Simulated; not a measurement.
# IAl2O8K3, r2SCAN: a self-consistent calculation at fixed positions

Program: an electronic-structure code (development build), plane waves with its own PAW datasets. The cell is a known structure type with other elements put in, then strained and with its atoms displaced. It was generated, and needn't be a real material.

## Input

Lengths are in Å, energies in eV and positions fractional. Keys for the starting density, mixing and convergence are left out.

```yaml
crystal:
  lattice:
    - [6.113857, -0.000489, 0.001697]
    - [-3.057352, 5.293528, -0.002678]
    - [0.002199, -0.002737, 7.922946]
  atoms:
    - { symbol: I, position: [0.987741, 0.985356, 0.494249] }
    - { symbol: Al, position: [0.678883, 0.33733, 0.731567] }
    - { symbol: Al, position: [0.328598, 0.663876, 0.248428] }
    - { symbol: O, position: [0.665573, 0.342293, 0.947401] }
    - { symbol: O, position: [0.343004, 0.675218, 0.036554] }
    - { symbol: O, position: [0.359137, 0.177949, 0.683718] }
    - { symbol: O, position: [0.815908, 0.171309, 0.668553] }
    - { symbol: O, position: [0.838513, 0.64945, 0.683028] }
    - { symbol: O, position: [0.176444, 0.349843, 0.335742] }
    - { symbol: O, position: [0.170091, 0.827248, 0.331013] }
    - { symbol: O, position: [0.632634, 0.804362, 0.339292] }
    - { symbol: K, position: [0.651751, 0.322198, 0.292243] }
    - { symbol: K, position: [0.334974, 0.683169, 0.704418] }
    - { symbol: K, position: [0.006176, 0.007587, 0.001485] }
kpoints:
  mp_grid: { grid: [4, 4, 3], shift: [0.0, 0.0, 0.0] }
magnetization:
  spin_polarized: false
scf:
  occupations: { method: fermi_dirac }
  lower_state_search: "off"
hamiltonian:
  pseudopotentials: { kind: paw }
  xc: r2scan
basis:
  ecutwfc: 500
```

## Result

- Free energy: -17783.4988 eV per cell, -1270.2499 eV per atom (its zero depends on the PAW datasets)
- Energy extrapolated to zero smearing: -17783.3186 eV per cell
- Valence electrons: 98
- k-points at the start of the run: 26
- Spin: not polarised

Electrons near each atom are the smooth valence density's integral over a sphere (radii in Å: I 1.40, Al 1.40, O 0.95, K 1.40). The spheres may overlap, only waves up to 11 Å⁻¹ are summed, and the values aren't ionic charges.

| Atom | Electrons |
|---|---|
| I 1 | 14.50 |
| Al 2 | 5.10 |
| Al 3 | 4.27 |
| O 4 | 5.53 |
| O 5 | 5.59 |
| O 6 | 5.60 |
| O 7 | 5.67 |
| O 8 | 5.65 |
| O 9 | 5.62 |
| O 10 | 5.63 |
| O 11 | 5.64 |
| K 12 | 7.81 |
| K 13 | 7.82 |
| K 14 | 7.77 |

Long-wave Fourier components of the smooth valence density, as its integral over the cell times exp(-iG·r), in electrons:

| h k l | d, Å | Re | Im |
|---|---|---|---|
| 0 0 1 | 7.923 | -17.1 | 0.67 |
| 1 -1 0 | 5.295 | 9.32 | -1.28 |
| 1 0 0 | 5.294 | 8.54 | 0.35 |
| 0 1 0 | 5.293 | 10.3 | 1.59 |
| 1 -1 1 | 4.404 | -6.66 | -2.52 |
| 0 1 -1 | 4.403 | -13.4 | -1.05 |
| 1 0 1 | 4.402 | -14.4 | -1.21 |
| 1 0 -1 | 4.402 | -7.25 | -0.99 |
| 1 -1 -1 | 4.401 | -13.6 | 1.59 |
| 0 1 1 | 4.400 | -8.48 | -1.51 |
| 0 0 2 | 3.962 | -2.86 | 2.62 |
| 1 -1 2 | 3.173 | 17.1 | 5.08 |
| 0 1 -2 | 3.173 | 13.4 | 2.02 |
| 1 0 2 | 3.172 | 14.3 | 0.43 |

This state isn't known to be the ground state.
